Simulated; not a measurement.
# Si2Co4Mn2, PBEsol with spin-orbit coupling: a self-consistent calculation at fixed positions

Program: an electronic-structure code (development build), plane waves with its own PAW datasets. The cell matches entry 1539797 of the Crystallography Open Database, at 1.043 times its volume per atom.

## Input

Lengths are in Å, energies in eV and positions fractional. Keys for the starting density, mixing and convergence are left out.

```yaml
crystal:
  lattice:
    - [2.84943, 5.69886, 2.84943]
    - [2.84943, 0.0, 2.84943]
    - [-2.84943, 0.0, 2.84943]
  atoms:
    - { symbol: Si, position: [0.0, 0.5, 0.5] }
    - { symbol: Si, position: [0.5, 0.5, 0.0] }
    - { symbol: Co, position: [0.25, 0.25, 0.0], spin: 3, spin_axis: [-0.70711, 0.0, 0.70711] }
    - { symbol: Co, position: [0.75, 0.25, 0.5], spin: 3, spin_axis: [-0.70711, 0.0, 0.70711] }
    - { symbol: Co, position: [0.25, 0.75, 0.5], spin: 3, spin_axis: [-0.70711, 0.0, 0.70711] }
    - { symbol: Co, position: [0.75, 0.75, 0.0], spin: 3, spin_axis: [-0.70711, 0.0, 0.70711] }
    - { symbol: Mn, position: [0.0, 0.0, 0.0], spin: 4.5, spin_axis: [-0.70711, 0.0, 0.70711] }
    - { symbol: Mn, position: [0.5, 0.0, 0.5], spin: 4.5, spin_axis: [-0.70711, 0.0, 0.70711] }
kpoints:
  mp_grid: { grid: [3, 6, 5], shift: [0.5, 0.0, 0.0] }
magnetization:
  noncollinear: true
  spin_orbit: true
scf:
  occupations: { method: fermi_dirac }
hamiltonian:
  pseudopotentials: { kind: paw_fr }
  xc: pbesol
basis:
  ecutwfc: 420
```

## Result

- Free energy: -29357.2089 eV per cell, -3669.6511 eV per atom (its zero depends on the PAW datasets)
- Energy extrapolated to zero smearing: -29357.1589 eV per cell
- Valence electrons: 106
- k-points at the start of the run: 24
- Spin: spinor wavefunctions
- Total spin moment of the cell: about (-7.1, 0.0, 7.1) μB

Electrons near each atom are the smooth valence density's integral over a sphere (radii in Å: Si 1.40, Co 1.39, Mn 1.40). The spheres may overlap, only waves up to 11 Å⁻¹ are summed, and the values aren't ionic charges. The spin moments are the program's own, under a smooth weight round each atom that overlaps its neighbours', so an atom can show some of a neighbour's spin and they needn't add up to the total.

| Atom | Electrons | Spin moment (x, y, z), μB |
|---|---|---|
| Si 1 | 3.72 | 0.02, 0.00, -0.02 |
| Si 2 | 3.72 | 0.02, 0.00, -0.02 |
| Co 3 | 16.96 | -0.74, 0.00, 0.74 |
| Co 4 | 16.96 | -0.74, 0.00, 0.74 |
| Co 5 | 16.96 | -0.74, 0.00, 0.74 |
| Co 6 | 16.96 | -0.74, 0.00, 0.74 |
| Mn 7 | 14.84 | -1.99, 0.00, 1.99 |
| Mn 8 | 14.84 | -1.99, 0.00, 1.99 |

Long-wave Fourier components of the smooth valence density, as its integral over the cell times exp(-iG·r), in electrons:

| h k l | d, Å | Re | Im |
|---|---|---|---|
| 1 0 -1 | 3.290 | 19.3 | 0.00 |
| 2 1 0 | 3.290 | 19.3 | 0.00 |
| 0 1 0 | 3.290 | 19.3 | 0.00 |
| 1 0 1 | 3.290 | 19.3 | 0.00 |
| 1 1 1 | 2.849 | -27.2 | 0.00 |
| 1 1 -1 | 2.849 | -27.2 | 0.00 |
| 2 0 0 | 2.849 | -27.2 | 0.00 |
| 0 0 2 | 2.015 | 53.4 | 0.00 |
| 1 -1 -1 | 2.015 | 53.4 | 0.00 |
| 2 2 0 | 2.015 | 53.4 | 0.00 |
| 3 1 1 | 2.015 | 53.4 | 0.00 |
| 3 1 -1 | 2.015 | 53.4 | 0.00 |
| 1 -1 1 | 2.015 | 53.4 | 0.00 |
| 0 1 2 | 1.718 | 12.9 | 0.00 |

This state isn't known to be the ground state.
